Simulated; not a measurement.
# Tl2Pd2Sr, PBE: a self-consistent calculation at fixed positions

Program: an electronic-structure code (development build), plane waves with its own PAW datasets. The cell is a known structure type with other elements put in, at an estimated volume. It was generated, and needn't be a real material.

## Input

Lengths are in Å, energies in eV and positions fractional. Keys for the starting density, mixing and convergence are left out.

```yaml
crystal:
  lattice:
    - [0.0, 4.628609, 0.0]
    - [4.628609, 0.0, 0.0]
    - [2.314304, 2.314304, -5.303637]
  atoms:
    - { symbol: Tl, position: [0.386, 0.386, 0.228] }
    - { symbol: Tl, position: [0.614, 0.614, 0.772] }
    - { symbol: Pd, position: [0.75, 0.25, 0.5] }
    - { symbol: Pd, position: [0.25, 0.75, 0.5] }
    - { symbol: Sr, position: [0.0, 0.0, 0.0] }
kpoints:
  mp_grid: { grid: [4, 4, 4], shift: [0.0, 0.0, 0.0] }
magnetization:
  spin_polarized: false
scf:
  occupations: { method: fermi_dirac }
  lower_state_search: "off"
hamiltonian:
  pseudopotentials: { kind: paw }
  xc: pbe
basis:
  ecutwfc: 420
```

## Result

- Free energy: -40378.8315 eV per cell, -8075.7663 eV per atom (its zero depends on the PAW datasets)
- Energy extrapolated to zero smearing: -40378.7856 eV per cell
- Valence electrons: 72
- k-points at the start of the run: 13
- Spin: not polarised

Electrons near each atom are the smooth valence density's integral over a sphere (radii in Å: Tl 1.40, Pd 1.40, Sr 1.40). The spheres may overlap, only waves up to 11 Å⁻¹ are summed, and the values aren't ionic charges.

| Atom | Electrons |
|---|---|
| Tl 1 | 11.64 |
| Tl 2 | 11.64 |
| Pd 3 | 17.28 |
| Pd 4 | 17.28 |
| Sr 5 | 8.02 |

Long-wave Fourier components of the smooth valence density, as its integral over the cell times exp(-iG·r), in electrons:

| h k l | d, Å | Re | Im |
|---|---|---|---|
| 0 0 1 | 5.304 | -20.9 | 0.00 |
| 0 1 0 | 4.242 | -7.54 | 0.00 |
| 0 1 1 | 4.242 | -7.54 | 0.00 |
| 1 0 0 | 4.242 | -7.54 | 0.00 |
| 1 0 1 | 4.242 | -7.54 | 0.00 |
| 1 -1 0 | 3.273 | -4.78 | 0.00 |
| 1 1 1 | 3.273 | -4.78 | 0.00 |
| 0 1 2 | 2.810 | 11.1 | 0.00 |
| 0 1 -1 | 2.810 | 11.1 | 0.00 |
| 1 0 2 | 2.810 | 11.1 | 0.00 |
| 1 0 -1 | 2.810 | 11.1 | 0.00 |
| 1 1 2 | 2.785 | 27.9 | 0.00 |
| 1 -1 1 | 2.785 | 27.9 | 0.00 |
| 1 1 0 | 2.785 | 27.9 | 0.00 |

This state isn't known to be the ground state.
